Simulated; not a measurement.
# Eu2Ag2, r2SCAN: a self-consistent calculation at fixed positions

Program: an electronic-structure code (development build), plane waves with its own PAW datasets. The cell is a known structure type with other elements put in, at an estimated volume. It was generated, and needn't be a real material.

## Input

Lengths are in Å, energies in eV and positions fractional. Keys for the starting density, mixing and convergence are left out.

```yaml
crystal:
  lattice:
    - [3.7627053, 3.7627053, 0.0]
    - [0.0, 3.7627053, 3.77728949]
    - [3.7627053, 0.0, 3.77728949]
  atoms:
    - { symbol: Eu, position: [0.25, 0.25, 0.25] }
    - { symbol: Eu, position: [0.75, 0.75, 0.75] }
    - { symbol: Ag, position: [0.0, 0.0, 0.0] }
    - { symbol: Ag, position: [0.5, 0.5, 0.5] }
kpoints:
  mp_grid: { grid: [4, 4, 4], shift: [0.0, 0.0, 0.0] }
magnetization:
  spin_polarized: true
scf:
  occupations: { method: fermi_dirac }
hamiltonian:
  pseudopotentials: { kind: paw }
  xc: r2scan
basis:
  ecutwfc: 500
```

## Result

- Free energy: -32769.5319 eV per cell, -8192.3830 eV per atom (its zero depends on the PAW datasets)
- Energy extrapolated to zero smearing: -32769.4536 eV per cell
- Valence electrons: 72
- k-points at the start of the run: 13
- Spin: collinear
- Total spin moment of the cell: about 14.5 μB

Electrons near each atom are the smooth valence density's integral over a sphere (radii in Å: Eu 1.40, Ag 1.40). The spheres may overlap, only waves up to 11 Å⁻¹ are summed, and the values aren't ionic charges. The spin moments are the program's own, from other spheres that don't overlap.

| Atom | Electrons | Spin moment, μB |
|---|---|---|
| Eu 1 | 14.80 | 6.89 |
| Eu 2 | 14.80 | 6.89 |
| Ag 3 | 18.09 | 0.05 |
| Ag 4 | 18.09 | 0.05 |

Long-wave Fourier components of the smooth valence density, as the integral over the cell of the density times exp(-iG·r), in electrons:

| h k l | d, Å | Re | Im |
|---|---|---|---|
| 0 1 1 | 3.777 | 6.12 | 0.00 |
| 1 0 1 | 3.763 | 6.12 | 0.00 |
| 1 1 0 | 3.763 | 6.12 | 0.00 |
| 1 0 -1 | 2.666 | 40.4 | 0.00 |
| 1 1 2 | 2.666 | 40.4 | 0.00 |
| 1 2 1 | 2.666 | 40.4 | 0.00 |
| 1 -1 0 | 2.666 | 40.4 | 0.00 |
| 0 1 -1 | 2.661 | 40.3 | 0.00 |
| 2 1 1 | 2.661 | 40.3 | 0.00 |
| 0 0 2 | 2.175 | 4.63 | 0.00 |
| 0 2 0 | 2.175 | 4.63 | 0.00 |
| 2 0 0 | 2.175 | 4.63 | 0.00 |
| 2 2 2 | 2.175 | 4.63 | 0.00 |
| 0 2 2 | 1.889 | 26.3 | 0.00 |

This state isn't known to be the ground state.
